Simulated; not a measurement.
# Cl2O2V2, revPBE: a self-consistent calculation at fixed positions

Program: an electronic-structure code (development build), plane waves with its own PAW datasets. The cell is a known structure type with other elements put in, then strained and with its atoms displaced. It was generated, and needn't be a real material.

## Input

Lengths are in Å, energies in eV and positions fractional. Keys for the starting density, mixing and convergence are left out.

```yaml
crystal:
  lattice:
    - [3.728912, 0.028361, -0.032659]
    - [0.028361, 3.698385, 0.007024]
    - [-0.055358, 0.011906, 6.428259]
  atoms:
    - { symbol: Cl, position: [0.029193, 0.499128, 0.617222] }
    - { symbol: Cl, position: [0.478418, 0.988946, 0.394254] }
    - { symbol: O, position: [0.964027, 0.033295, 0.024188] }
    - { symbol: O, position: [0.513391, 0.45421, 0.008003] }
    - { symbol: V, position: [0.985762, 0.525204, 0.169964] }
    - { symbol: V, position: [0.520782, 0.971329, 0.792438] }
kpoints:
  mp_grid: { grid: [5, 5, 3], shift: [0.0, 0.5, 0.0] }
magnetization:
  spin_polarized: false
scf:
  occupations: { method: fermi_dirac }
  lower_state_search: "off"
hamiltonian:
  pseudopotentials: { kind: paw }
  xc: revpbe
basis:
  ecutwfc: 420
```

## Result

- Free energy: -9133.1092 eV per cell, -1522.1849 eV per atom (its zero depends on the PAW datasets)
- Energy extrapolated to zero smearing: -9132.8950 eV per cell
- Valence electrons: 52
- k-points at the start of the run: 38
- Spin: not polarised

Electrons near each atom are the smooth valence density's integral over a sphere (radii in Å: Cl 1.28, O 0.95, V 1.40). The spheres may overlap, only waves up to 11 Å⁻¹ are summed, and the values aren't ionic charges.

| Atom | Electrons |
|---|---|
| Cl 1 | 6.22 |
| Cl 2 | 6.24 |
| O 3 | 5.58 |
| O 4 | 5.56 |
| V 5 | 11.93 |
| V 6 | 11.62 |

Long-wave Fourier components of the smooth valence density, as its integral over the cell times exp(-iG·r), in electrons:

| h k l | d, Å | Re | Im |
|---|---|---|---|
| 0 0 1 | 6.428 | 10.6 | 0.21 |
| 1 0 0 | 3.728 | -0.14 | 2.19 |
| 0 1 0 | 3.698 | 0.10 | 1.00 |
| 1 0 -1 | 3.250 | 2.05 | 14.3 |
| 0 0 2 | 3.214 | -1.56 | -4.85 |
| 0 1 1 | 3.211 | -2.36 | 8.77 |
| 1 0 1 | 3.201 | 1.87 | -8.25 |
| 0 1 -1 | 3.200 | -1.67 | -11.6 |
| 1 1 0 | 2.646 | -12.6 | 0.96 |
| 1 -1 0 | 2.606 | -12.3 | 1.03 |
| 1 0 -2 | 2.455 | 1.47 | 14.9 |
| 1 1 -1 | 2.455 | 5.71 | 2.60 |
| 1 1 1 | 2.438 | 6.06 | -0.52 |
| 0 1 2 | 2.430 | -2.20 | 9.96 |

This state isn't known to be the ground state.
